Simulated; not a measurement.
# Au2I6Cs2, PBE: a self-consistent calculation at fixed positions

Program: an electronic-structure code (development build), plane waves with its own PAW datasets. The cell is a slab in vacuum. It was generated, and needn't be a real material.

## Input

Lengths are in Å, energies in eV and positions fractional. Keys for the starting density, mixing and convergence are left out.

```yaml
crystal:
  lattice:
    - [8.103201, 0.0, 0.0]
    - [4.02068, -7.169569, 0.0]
    - [0.0, 0.0, 18.465618]
  atoms:
    - { symbol: Au, position: [0.720644, 0.698691, 0.336048] }
    - { symbol: Au, position: [0.364086, 0.378556, 0.149582] }
    - { symbol: I, position: [0.231837, 0.175427, 0.051668] }
    - { symbol: I, position: [0.031167, 0.547586, 0.245837] }
    - { symbol: I, position: [0.503012, 0.533535, 0.247508] }
    - { symbol: I, position: [0.753934, 0.210984, 0.035655] }
    - { symbol: I, position: [0.481428, 0.095362, 0.233376] }
    - { symbol: I, position: [0.213254, 0.703858, 0.072883] }
    - { symbol: Cs, position: [0.732295, 0.643363, 0.056748] }
    - { symbol: Cs, position: [0.063437, 0.006497, 0.220115] }
kpoints:
  mp_grid: { grid: [3, 3, 1], shift: [0.0, 0.5, 0.0] }
magnetization:
  spin_polarized: false
scf:
  occupations: { method: fermi_dirac }
  lower_state_search: "off"
hamiltonian:
  pseudopotentials: { kind: paw }
  xc: pbe
basis:
  ecutwfc: 420
```

## Result

- Free energy: -82722.0702 eV per cell, -8272.2070 eV per atom (its zero depends on the PAW datasets)
- Energy extrapolated to zero smearing: -82722.0218 eV per cell
- Valence electrons: 158
- k-points at the start of the run: 5
- Spin: not polarised

Electrons near each atom are the smooth valence density's integral over a sphere (radii in Å: Au 1.40, I 1.40, Cs 1.40). The spheres may overlap, only waves up to 11 Å⁻¹ are summed, and the values aren't ionic charges.

| Atom | Electrons |
|---|---|
| Au 1 | 17.62 |
| Au 2 | 17.79 |
| I 3 | 15.01 |
| I 4 | 15.04 |
| I 5 | 15.04 |
| I 6 | 15.04 |
| I 7 | 15.11 |
| I 8 | 15.08 |
| Cs 9 | 6.68 |
| Cs 10 | 6.69 |

Long-wave Fourier components of the smooth valence density, as the integral over the cell of the density times exp(-iG·r), in electrons:

| h k l | d, Å | Re | Im |
|---|---|---|---|
| 0 0 1 | 18.466 | 60.8 | -109 |
| 0 0 2 | 9.233 | -25.9 | -43.1 |
| 0 1 0 | 7.170 | -26.0 | -5.22 |
| 1 0 0 | 7.068 | -18.6 | -11.0 |
| 1 1 0 | 7.042 | -11.1 | 14.3 |
| 0 1 1 | 6.684 | 3.77 | -0.13 |
| 0 1 -1 | 6.684 | -4.23 | -50.2 |
| 1 0 1 | 6.601 | -9.28 | -4.38 |
| 1 0 -1 | 6.601 | 7.63 | -41.9 |
| 1 1 1 | 6.580 | 30.6 | 27.9 |
| 1 1 -1 | 6.580 | 2.46 | -3.72 |
| 0 0 3 | 6.155 | 16.9 | 1.26 |
| 0 1 2 | 5.663 | -6.20 | -10.6 |
| 0 1 -2 | 5.663 | 44.7 | -17.1 |

This state isn't known to be the ground state.
